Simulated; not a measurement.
# BiPd, ωPBEh: a self-consistent calculation at fixed positions

Program: an electronic-structure code (development build), plane waves with its own PAW datasets. The cell is a known structure type with other elements put in, then strained and with its atoms displaced. It was generated, and needn't be a real material.

## Input

Lengths are in Å, energies in eV and positions fractional. Keys for the starting density, mixing and convergence are left out.

```yaml
crystal:
  lattice:
    - [3.66088, -0.060794, 0.032334]
    - [-0.060794, 3.549593, -0.051245]
    - [0.032334, -0.051245, 3.576549]
  atoms:
    - { symbol: Bi, position: [0.460133, 0.486257, 0.482559] }
    - { symbol: Pd, position: [0.976074, 0.005357, 0.997545] }
kpoints:
  mp_grid: { grid: [3, 3, 3], shift: [0, 0, 0] }
magnetization:
  spin_polarized: false
scf:
  occupations: { method: fermi_dirac }
hamiltonian:
  pseudopotentials: { kind: paw }
  xc: wpbeh
basis:
  ecutwfc: 420
```

## Result

The hybrid ran on the mesh above. Its free energy and density were then corrected to a 5×5×5 mesh, by adding the change that a PBE run showed between the two meshes.

- Free energy: -19361.3170 eV per cell, -9680.6585 eV per atom (its zero depends on the PAW datasets)
- Valence electrons: 33
- k-points at the start of the run: 14
- Spin: not polarised

Electrons near each atom are the smooth valence density's integral over a sphere (radii in Å: Bi 1.40, Pd 1.40). The spheres may overlap, only waves up to 11 Å⁻¹ are summed, and the values aren't ionic charges.

| Atom | Electrons |
|---|---|
| Bi 1 | 12.69 |
| Pd 2 | 17.16 |

Long-wave Fourier components of the smooth valence density, as its integral over the cell times exp(-iG·r), in electrons:

| h k l | d, Å | Re | Im |
|---|---|---|---|
| 1 0 0 | 3.659 | 4.08 | -0.34 |
| 0 0 1 | 3.575 | 3.98 | -0.81 |
| 0 1 0 | 3.547 | 3.97 | -1.24 |
| 1 -1 0 | 2.590 | 16.6 | 2.96 |
| 1 0 1 | 2.579 | 16.2 | 3.98 |
| 0 1 -1 | 2.554 | 16.6 | -0.65 |
| 1 0 -1 | 2.535 | 16.3 | 2.25 |
| 1 1 0 | 2.505 | 15.8 | 3.22 |
| 0 1 1 | 2.483 | 15.9 | 1.01 |
| 1 -1 1 | 2.131 | 3.22 | 0.28 |
| 1 -1 -1 | 2.066 | 3.01 | 1.05 |
| 1 1 -1 | 2.060 | 3.19 | -0.26 |
| 1 1 1 | 2.044 | 3.47 | -0.96 |
| 2 0 0 | 1.829 | 9.40 | 3.68 |

This state isn't known to be the ground state.
